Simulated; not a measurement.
# Nb, r2SCAN +U with spin-orbit coupling: a self-consistent calculation at fixed positions

Program: an electronic-structure code (development build), plane waves with its own PAW datasets. The cell is a known structure type with other elements put in, at an estimated volume. It was generated, and needn't be a real material.

## Input

Lengths are in Å, energies in eV and positions fractional. Keys for the starting density, mixing and convergence are left out.

```yaml
crystal:
  lattice:
    - [-1.637015, 1.637015, 1.637015]
    - [1.637015, -1.637015, 1.637015]
    - [1.637015, 1.637015, -1.637015]
  atoms:
    - { symbol: Nb, position: [0.0, 0.0, 0.0] }
kpoints:
  mp_grid: { grid: [8, 8, 8], shift: [0.5, 0.5, 0.5] }
magnetization:
  noncollinear: true
  spin_orbit: true
scf:
  occupations: { method: gaussian, width: 0.0131 }
hamiltonian:
  pseudopotentials: { kind: paw_fr }
  xc: r2scan
  hubbard:
    projectors: all-electron-ortho-atomic
    sites: [{ species: Nb, l: d, u_eff: 5.54 }]
basis:
  ecutwfc: 500
```

## Result

- Free energy: -4551.5062 eV per cell, -4551.5062 eV per atom (its zero depends on the PAW datasets)
- Energy extrapolated to zero smearing: -4551.5062 eV per cell
- Valence electrons: 13
- k-points at the start of the run: 256 (the crystal's symmetry wasn't imposed)
- Spin: spinor wavefunctions, with every site's spin moment under 0.01 μB

Electrons near each atom are the smooth valence density's integral over a sphere (radii in Å: Nb 1.40). The spheres may overlap, only waves up to 11 Å⁻¹ are summed, and the values aren't ionic charges.

| Atom | Electrons |
|---|---|
| Nb 1 | 11.58 |

Eigenvalues of the Hubbard occupation matrices (spin and orbital together):

- Nb 1 4d: 0.32 0.32 0.32 0.32 0.41 0.41 0.53 0.53 0.61 0.61

Long-wave Fourier components of the smooth valence density, as its integral over the cell times exp(-iG·r), in electrons:

| h k l | d, Å | Re | Im |
|---|---|---|---|
| 0 0 1 | 2.315 | 4.80 | 0.00 |
| 0 1 0 | 2.315 | 4.78 | 0.00 |
| 0 1 -1 | 2.315 | 4.78 | 0.00 |
| 1 0 0 | 2.315 | 4.78 | 0.00 |
| 1 0 -1 | 2.315 | 4.78 | 0.00 |
| 1 -1 0 | 2.315 | 4.80 | 0.00 |
| 1 1 -1 | 1.637 | 2.16 | 0.00 |
| 1 -1 1 | 1.637 | 2.30 | 0.00 |
| 1 -1 -1 | 1.637 | 2.30 | 0.00 |
| 0 1 1 | 1.337 | 1.16 | 0.00 |
| 0 1 -2 | 1.337 | 1.19 | 0.00 |
| 0 2 -1 | 1.337 | 1.16 | 0.00 |
| 1 0 1 | 1.337 | 1.16 | 0.00 |
| 1 0 -2 | 1.337 | 1.19 | 0.00 |

A later search on this cell and these settings reached a state 287 meV per atom lower, so the state above isn't the ground state.
